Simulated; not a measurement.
# Tl4Pt4, r2SCAN: a self-consistent calculation at fixed positions

Program: an electronic-structure code (development build), plane waves with its own PAW datasets. The cell is a known structure type with other elements put in, then strained and with its atoms displaced. It was generated, and needn't be a real material.

## Input

Lengths are in Å, energies in eV and positions fractional. Keys for the starting density, mixing and convergence are left out.

```yaml
crystal:
  lattice:
    - [5.206683, 0.123308, -0.06555]
    - [0.100538, 4.220894, -0.085966]
    - [-0.099374, -0.159842, 7.583029]
  atoms:
    - { symbol: Tl, position: [0.221309, 0.541278, 0.190484] }
    - { symbol: Tl, position: [0.708502, 0.492347, 0.851262] }
    - { symbol: Pt, position: [0.286054, 0.95773, 0.4323] }
    - { symbol: Pt, position: [0.777241, 0.059028, 0.540246] }
    - { symbol: Tl, position: [0.197247, 0.032929, 0.771888] }
    - { symbol: Tl, position: [0.693225, 0.932794, 0.203065] }
    - { symbol: Pt, position: [0.953183, 0.472652, 0.459595] }
    - { symbol: Pt, position: [0.543543, 0.481458, 0.507437] }
kpoints:
  mp_grid: { grid: [4, 4, 3], shift: [0.5, 0.0, 0.5] }
magnetization:
  spin_polarized: false
scf:
  occupations: { method: fermi_dirac }
  lower_state_search: "off"
hamiltonian:
  pseudopotentials: { kind: paw }
  xc: r2scan
basis:
  ecutwfc: 500
```

## Result

- Free energy: -95973.8493 eV per cell, -11996.7312 eV per atom (its zero depends on the PAW datasets)
- Energy extrapolated to zero smearing: -95973.7862 eV per cell
- Valence electrons: 124
- k-points at the start of the run: 24
- Spin: not polarised

Electrons near each atom are the smooth valence density's integral over a sphere (radii in Å: Tl 1.40, Pt 1.40). The spheres may overlap, only waves up to 11 Å⁻¹ are summed, and the values aren't ionic charges.

| Atom | Electrons |
|---|---|
| Tl 1 | 11.55 |
| Tl 2 | 11.31 |
| Pt 3 | 17.47 |
| Pt 4 | 18.20 |
| Tl 5 | 11.36 |
| Tl 6 | 11.42 |
| Pt 7 | 18.10 |
| Pt 8 | 18.16 |

Long-wave Fourier components of the smooth valence density, as its integral over the cell times exp(-iG·r), in electrons:

| h k l | d, Å | Re | Im |
|---|---|---|---|
| 0 0 1 | 7.577 | -47.5 | -7.16 |
| 1 0 0 | 5.201 | -1.96 | 8.26 |
| 1 0 -1 | 4.337 | 6.64 | -5.79 |
| 1 0 1 | 4.240 | -7.16 | -4.74 |
| 0 1 0 | 4.215 | -1.75 | -1.53 |
| 0 0 2 | 3.788 | 20.3 | 8.47 |
| 0 1 -1 | 3.748 | -12.0 | 4.27 |
| 0 1 1 | 3.621 | 6.81 | 8.28 |
| 1 1 0 | 3.352 | 6.26 | -10.8 |
| 1 -1 0 | 3.202 | -5.86 | -4.16 |
| 1 1 -1 | 3.121 | -23.3 | -4.64 |
| 1 0 -2 | 3.098 | -8.39 | 9.54 |
| 1 0 2 | 3.027 | 4.46 | 14.8 |
| 1 1 1 | 3.013 | 8.23 | 17.4 |

This state isn't known to be the ground state.
